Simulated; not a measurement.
# Co6Si5Li, PBEsol: a self-consistent calculation at fixed positions

Program: an electronic-structure code (development build), plane waves with its own PAW datasets. The cell is a crystal's, with a point defect. It was generated, and needn't be a real material.

## Input

Lengths are in Å, energies in eV and positions fractional. Keys for the starting density, mixing and convergence are left out.

```yaml
crystal:
  lattice:
    - [4.834656, -0.012128, 0.008854]
    - [-2.427831, 4.195598, -0.017391]
    - [0.013557, -0.02292, 7.392682]
  atoms:
    - { symbol: Co, position: [0.514622, 0.987108, 0.291559], spin: 3.0 }
    - { symbol: Co, position: [0.495673, 0.488848, 0.263177], spin: -3.0 }
    - { symbol: Co, position: [0.000553, 0.520653, 0.203721], spin: 3.0 }
    - { symbol: Co, position: [0.942696, 0.477715, 0.7504], spin: -3.0 }
    - { symbol: Co, position: [0.528322, 0.492178, 0.736651], spin: 3.0 }
    - { symbol: Co, position: [0.431833, 0.015984, 0.741791], spin: -3.0 }
    - { symbol: Si, position: [0.01152, 0.030966, 0.651458], spin: 0.0 }
    - { symbol: Si, position: [0.341942, 0.66069, 0.504888], spin: 0.0 }
    - { symbol: Si, position: [0.653649, 0.327266, 0.480251], spin: 0.0 }
    - { symbol: Li, position: [0.050566, 0.049615, 0.976462], spin: 0.0 }
    - { symbol: Si, position: [0.319697, 0.680752, 0.985941], spin: 0.0 }
    - { symbol: Si, position: [0.719349, 0.309441, 0.977948], spin: 0.0 }
kpoints:
  mp_grid: { grid: [4, 4, 3], shift: [0.0, 0.5, 0.5] }
magnetization:
  spin_polarized: true
scf:
  occupations: { method: fermi_dirac }
hamiltonian:
  pseudopotentials: { kind: paw }
  xc: pbesol
basis:
  ecutwfc: 420
```

## Result

- Free energy: -33868.2140 eV per cell, -2822.3512 eV per atom (its zero depends on the PAW datasets)
- Energy extrapolated to zero smearing: -33868.0725 eV per cell
- Valence electrons: 125
- k-points at the start of the run: 24
- Spin: collinear
- Total spin moment of the cell: about -1.5 μB

Electrons near each atom are the smooth valence density's integral over a sphere (radii in Å: Co 1.39, Si 1.40, Li 1.40). The spheres may overlap, only waves up to 11 Å⁻¹ are summed, and the values aren't ionic charges. The spin moments are the program's own, from other spheres that don't overlap.

| Atom | Electrons | Spin moment, μB |
|---|---|---|
| Co 1 | 17.36 | -0.48 |
| Co 2 | 17.16 | -0.75 |
| Co 3 | 17.34 | -0.38 |
| Co 4 | 17.95 | 0.02 |
| Co 5 | 17.86 | 0.04 |
| Co 6 | 17.79 | 0.03 |
| Si 7 | 3.45 | -0.01 |
| Si 8 | 4.00 | 0.01 |
| Si 9 | 4.44 | 0.01 |
| Li 10 | 3.01 | 0.00 |
| Si 11 | 3.91 | 0.00 |
| Si 12 | 4.53 | 0.00 |

Long-wave Fourier components of the smooth valence density, as its integral over the cell times exp(-iG·r), in electrons:

| h k l | d, Å | Re | Im |
|---|---|---|---|
| 0 0 1 | 7.393 | -2.24 | 4.61 |
| 1 -1 0 | 4.197 | -27.3 | -13.0 |
| 0 1 0 | 4.189 | -28.3 | -3.42 |
| 1 0 0 | 4.178 | -27.6 | 1.81 |
| 0 0 2 | 3.696 | -70.4 | -1.80 |
| 1 -1 1 | 3.659 | 10.7 | 1.68 |
| 0 1 -1 | 3.655 | -10.7 | -1.32 |
| 1 -1 -1 | 3.640 | -14.8 | -2.14 |
| 1 0 1 | 3.638 | 12.0 | 1.53 |
| 1 0 -1 | 3.638 | 12.9 | -2.83 |
| 0 1 1 | 3.635 | 1.42 | 1.29 |
| 1 -1 2 | 2.782 | 16.0 | 12.8 |
| 0 1 -2 | 2.780 | 22.5 | -9.27 |
| 1 0 2 | 2.769 | 22.5 | -14.5 |

This state isn't known to be the ground state.
